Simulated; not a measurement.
# BaTiO3, PBE with spin-orbit coupling: a self-consistent calculation at fixed positions

Program: an electronic-structure code (development build), plane waves with its own PAW datasets. The cell matches entry 9014273 of the Crystallography Open Database, at 0.984 times its volume per atom.

## Input

Lengths are in Å, energies in eV and positions fractional. Keys for the starting density, mixing and convergence are left out.

```yaml
crystal:
  lattice:
    - [3.9640297, 0.0, 0.0]
    - [0.0, 3.9640297, 0.0]
    - [0.0, 0.0, 4.00380922]
  atoms:
    - { symbol: Ba, position: [0.0, 0.0, 0.0] }
    - { symbol: Ti, position: [0.5, 0.5, 0.265], spin: 1, spin_axis: [0.0, 0.0, 1.0] }
    - { symbol: O, position: [0.5, 0.5, 0.977] }
    - { symbol: O, position: [0.5, 0.0, 0.236] }
    - { symbol: O, position: [0.0, 0.5, 0.236] }
kpoints:
  mp_grid: { grid: [5, 5, 5], shift: [0.5, 0.5, 0.5] }
magnetization:
  noncollinear: true
  spin_orbit: true
scf:
  occupations: { method: fermi_dirac, width: 0.0152 }
hamiltonian:
  pseudopotentials: { kind: paw_fr }
  xc: pbe
basis:
  ecutwfc: 420
```

## Result

- Free energy: -10145.8402 eV per cell, -2029.1680 eV per atom (its zero depends on the PAW datasets)
- Energy extrapolated to zero smearing: -10145.8402 eV per cell
- Valence electrons: 40
- k-points at the start of the run: 20
- Spin: spinor wavefunctions, with every site's spin moment under 0.01 μB

Electrons near each atom are the smooth valence density's integral over a sphere (radii in Å: Ba 1.40, Ti 1.40, O 0.95). The spheres may overlap, only waves up to 11 Å⁻¹ are summed, and the values aren't ionic charges.

| Atom | Electrons |
|---|---|
| Ba 1 | 8.02 |
| Ti 2 | 15.60 |
| O 3 | 7.40 |
| O 4 | 5.90 |
| O 5 | 5.90 |

Long-wave Fourier components of the smooth valence density, as its integral over the cell times exp(-iG·r), in electrons:

| h k l | d, Å | Re | Im |
|---|---|---|---|
| 0 0 1 | 4.004 | 10.4 | -18.5 |
| 0 1 0 | 3.964 | -8.50 | 0.00 |
| 1 0 0 | 3.964 | -8.50 | 0.00 |
| 0 1 1 | 2.817 | -0.38 | 6.50 |
| 0 1 -1 | 2.817 | -0.38 | -6.50 |
| 1 0 1 | 2.817 | -0.38 | 6.50 |
| 1 0 -1 | 2.817 | -0.38 | -6.50 |
| 1 1 0 | 2.803 | 5.65 | 0.00 |
| 1 -1 0 | 2.803 | 5.65 | 0.00 |
| 1 1 1 | 2.296 | 4.12 | 1.99 |
| 1 1 -1 | 2.296 | 4.12 | -1.99 |
| 1 -1 1 | 2.296 | 4.12 | 1.99 |
| 1 -1 -1 | 2.296 | 4.12 | -1.99 |
| 0 0 2 | 2.002 | -6.87 | 0.92 |

This state isn't known to be the ground state.
